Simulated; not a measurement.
# O4Al2Rb2RhHg4, r2SCAN: a self-consistent calculation at fixed positions

Program: an electronic-structure code (development build), plane waves with its own PAW datasets. The cell is a stack of two films. It was generated, and needn't be a real material.

## Input

Lengths are in Å, energies in eV and positions fractional. Keys for the starting density, mixing and convergence are left out.

```yaml
crystal:
  lattice:
    - [5.481466, 0.041369, -0.099083]
    - [-2.33257, -5.118477, 0.122863]
    - [-0.179552, -0.163219, 10.255338]
  atoms:
    - { symbol: O, position: [0.428866, 0.103611, 0.115033] }
    - { symbol: O, position: [0.916761, 0.602177, 0.117026] }
    - { symbol: O, position: [0.748019, 0.264581, 0.351776] }
    - { symbol: O, position: [0.925275, 0.103096, 0.116845] }
    - { symbol: Al, position: [0.09287, 0.928447, 0.058088] }
    - { symbol: Al, position: [0.756197, 0.277602, 0.173378] }
    - { symbol: Rb, position: [0.412239, 0.598023, 0.28183] }
    - { symbol: Rb, position: [0.076096, 0.930975, 0.404545] }
    - { symbol: Rh, position: [0.180157, 0.719019, 0.850202] }
    - { symbol: Hg, position: [0.926958, 0.466806, 0.628844] }
    - { symbol: Hg, position: [0.683699, 0.724965, 0.843591] }
    - { symbol: Hg, position: [0.186639, 0.231395, 0.847397] }
    - { symbol: Hg, position: [0.447747, 0.984291, 0.632979] }
kpoints:
  mp_grid: { grid: [4, 4, 2], shift: [0.0, 0.0, 0.0] }
magnetization:
  spin_polarized: false
scf:
  occupations: { method: fermi_dirac }
  lower_state_search: "off"
hamiltonian:
  pseudopotentials: { kind: paw }
  xc: r2scan
basis:
  ecutwfc: 500
```

## Result

- Free energy: -71643.5845 eV per cell, -5511.0450 eV per atom (its zero depends on the PAW datasets)
- Energy extrapolated to zero smearing: -71643.5189 eV per cell
- Valence electrons: 145
- k-points at the start of the run: 20
- Spin: not polarised

Electrons near each atom are the smooth valence density's integral over a sphere (radii in Å: O 0.95, Al 1.40, Rb 1.40, Rh 1.40, Hg 1.40). The spheres may overlap, only waves up to 11 Å⁻¹ are summed, and the values aren't ionic charges.

| Atom | Electrons |
|---|---|
| O 1 | 5.81 |
| O 2 | 5.81 |
| O 3 | 5.59 |
| O 4 | 5.83 |
| Al 5 | 3.88 |
| Al 6 | 4.41 |
| Rb 7 | 7.45 |
| Rb 8 | 7.48 |
| Rh 9 | 16.17 |
| Hg 10 | 18.56 |
| Hg 11 | 18.60 |
| Hg 12 | 18.61 |
| Hg 13 | 18.60 |

Long-wave Fourier components of the smooth valence density, as its integral over the cell times exp(-iG·r), in electrons:

| h k l | d, Å | Re | Im |
|---|---|---|---|
| 0 0 1 | 10.247 | 10.1 | 40.1 |
| 0 0 2 | 5.123 | -22.3 | 6.45 |
| 0 1 0 | 5.099 | 2.60 | 8.66 |
| 1 0 0 | 4.970 | 11.2 | -8.07 |
| 1 -1 0 | 4.676 | -16.2 | -8.66 |
| 0 1 1 | 4.623 | -13.5 | 3.57 |
| 0 1 -1 | 4.509 | 11.9 | 9.93 |
| 1 0 -1 | 4.506 | -6.54 | -9.53 |
| 1 0 1 | 4.439 | 16.0 | -5.45 |
| 1 -1 -1 | 4.332 | 28.7 | 12.0 |
| 1 -1 1 | 4.181 | 27.7 | 0.71 |
| 0 1 2 | 3.672 | -7.35 | -9.76 |
| 1 0 -2 | 3.602 | -8.01 | -0.44 |
| 0 1 -2 | 3.558 | 21.3 | 0.47 |

This state isn't known to be the ground state.
